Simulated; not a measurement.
# Er4O6, PBE: a self-consistent calculation at fixed positions

Program: an electronic-structure code (development build), plane waves with its own PAW datasets. The cell is disordered. It was generated, and needn't be a real material.

## Input

Lengths are in Å, energies in eV and positions fractional. Keys for the starting density, mixing and convergence are left out.

```yaml
crystal:
  lattice:
    - [4.621467, -0.577545, 0.841361]
    - [1.376014, 5.99547, -1.306774]
    - [-1.130487, -0.346355, 4.441798]
  atoms:
    - { symbol: Er, position: [0.608257, 0.664833, 0.813987] }
    - { symbol: Er, position: [0.8889, 0.40938, 0.217248] }
    - { symbol: Er, position: [0.856727, 0.997588, 0.417037] }
    - { symbol: Er, position: [0.371421, 0.130853, 0.851134] }
    - { symbol: O, position: [0.233746, 0.582383, 0.052008] }
    - { symbol: O, position: [0.829583, 0.000226, 0.916563] }
    - { symbol: O, position: [0.143561, 0.424823, 0.708197] }
    - { symbol: O, position: [0.403528, 0.243332, 0.383682] }
    - { symbol: O, position: [0.125291, 0.870859, 0.985833] }
    - { symbol: O, position: [0.331948, 0.961372, 0.314961] }
kpoints:
  mp_grid: { grid: [4, 3, 4], shift: [0.0, 0.0, 0.5] }
magnetization:
  spin_polarized: false
scf:
  occupations: { method: fermi_dirac }
  lower_state_search: "off"
hamiltonian:
  pseudopotentials: { kind: paw }
  xc: pbe
basis:
  ecutwfc: 420
```

## Result

- Free energy: -51742.4436 eV per cell, -5174.2444 eV per atom (its zero depends on the PAW datasets)
- Energy extrapolated to zero smearing: -51741.4877 eV per cell
- Valence electrons: 124
- k-points at the start of the run: 24
- Spin: not polarised

Electrons near each atom are the smooth valence density's integral over a sphere (radii in Å: Er 1.40, O 0.95). The spheres may overlap, only waves up to 11 Å⁻¹ are summed, and the values aren't ionic charges.

| Atom | Electrons |
|---|---|
| Er 1 | 20.19 |
| Er 2 | 20.21 |
| Er 3 | 20.31 |
| Er 4 | 20.36 |
| O 5 | 5.57 |
| O 6 | 5.74 |
| O 7 | 5.58 |
| O 8 | 5.57 |
| O 9 | 5.62 |
| O 10 | 5.60 |

Long-wave Fourier components of the smooth valence density, as its integral over the cell times exp(-iG·r), in electrons:

| h k l | d, Å | Re | Im |
|---|---|---|---|
| 0 1 0 | 5.938 | 11.6 | -7.66 |
| 1 0 0 | 4.720 | 1.54 | 7.98 |
| 0 0 1 | 4.341 | 12.9 | 2.45 |
| 0 1 -1 | 4.215 | 0.34 | 3.89 |
| 1 1 0 | 3.776 | -13.4 | -8.51 |
| 1 -1 0 | 3.619 | 8.08 | 0.47 |
| 1 0 -1 | 3.264 | -18.8 | 16.4 |
| 1 1 -1 | 3.262 | -8.50 | 1.50 |
| 1 0 1 | 3.131 | 2.24 | -36.9 |
| 0 1 1 | 3.063 | -20.2 | 7.37 |
| 1 -1 1 | 3.038 | -5.27 | 13.6 |
| 0 2 0 | 2.969 | 20.9 | -7.82 |
| 0 2 -1 | 2.933 | -40.7 | 5.02 |
| 1 -1 -1 | 2.578 | -6.34 | -32.8 |

This state isn't known to be the ground state.
